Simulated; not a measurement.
# HgPr, PBE: a self-consistent calculation at fixed positions

Program: an electronic-structure code (development build), plane waves with its own PAW datasets. The cell is a known structure type with other elements put in, at an estimated volume. It was generated, and needn't be a real material.

## Input

Lengths are in Å, energies in eV and positions fractional. Keys for the starting density, mixing and convergence are left out.

```yaml
crystal:
  lattice:
    - [3.797213, 0.0, 0.0]
    - [0.0, 3.797213, 0.0]
    - [0.0, 0.0, 3.797213]
  atoms:
    - { symbol: Hg, position: [0.0, 0.0, 0.0] }
    - { symbol: Pr, position: [0.5, 0.5, 0.5] }
kpoints:
  mp_grid: { grid: [5, 5, 5], shift: [0.0, 0.0, 0.0] }
magnetization:
  spin_polarized: false
scf:
  occupations: { method: fermi_dirac }
  lower_state_search: "off"
hamiltonian:
  pseudopotentials: { kind: paw }
  xc: pbe
basis:
  ecutwfc: 420
```

## Result

- Free energy: -20748.2889 eV per cell, -10374.1445 eV per atom (its zero depends on the PAW datasets)
- Energy extrapolated to zero smearing: -20748.0347 eV per cell
- Valence electrons: 33
- k-points at the start of the run: 10
- Spin: not polarised

Electrons near each atom are the smooth valence density's integral over a sphere (radii in Å: Hg 1.40, Pr 1.40). The spheres may overlap, only waves up to 11 Å⁻¹ are summed, and the values aren't ionic charges.

| Atom | Electrons |
|---|---|
| Hg 1 | 18.67 |
| Pr 2 | 10.41 |

Long-wave Fourier components of the smooth valence density, as its integral over the cell times exp(-iG·r), in electrons:

| h k l | d, Å | Re | Im |
|---|---|---|---|
| 0 0 1 | 3.797 | 7.38 | 0.00 |
| 0 1 0 | 3.797 | 7.38 | 0.00 |
| 1 0 0 | 3.797 | 7.38 | 0.00 |
| 0 1 1 | 2.685 | 16.0 | 0.00 |
| 0 1 -1 | 2.685 | 16.0 | 0.00 |
| 1 0 1 | 2.685 | 16.0 | 0.00 |
| 1 0 -1 | 2.685 | 16.0 | 0.00 |
| 1 1 0 | 2.685 | 16.0 | 0.00 |
| 1 -1 0 | 2.685 | 16.0 | 0.00 |
| 1 1 1 | 2.192 | 5.56 | 0.00 |
| 1 1 -1 | 2.192 | 5.56 | 0.00 |
| 1 -1 1 | 2.192 | 5.56 | 0.00 |
| 1 -1 -1 | 2.192 | 5.56 | 0.00 |
| 0 0 2 | 1.899 | 9.14 | 0.00 |

This state isn't known to be the ground state.
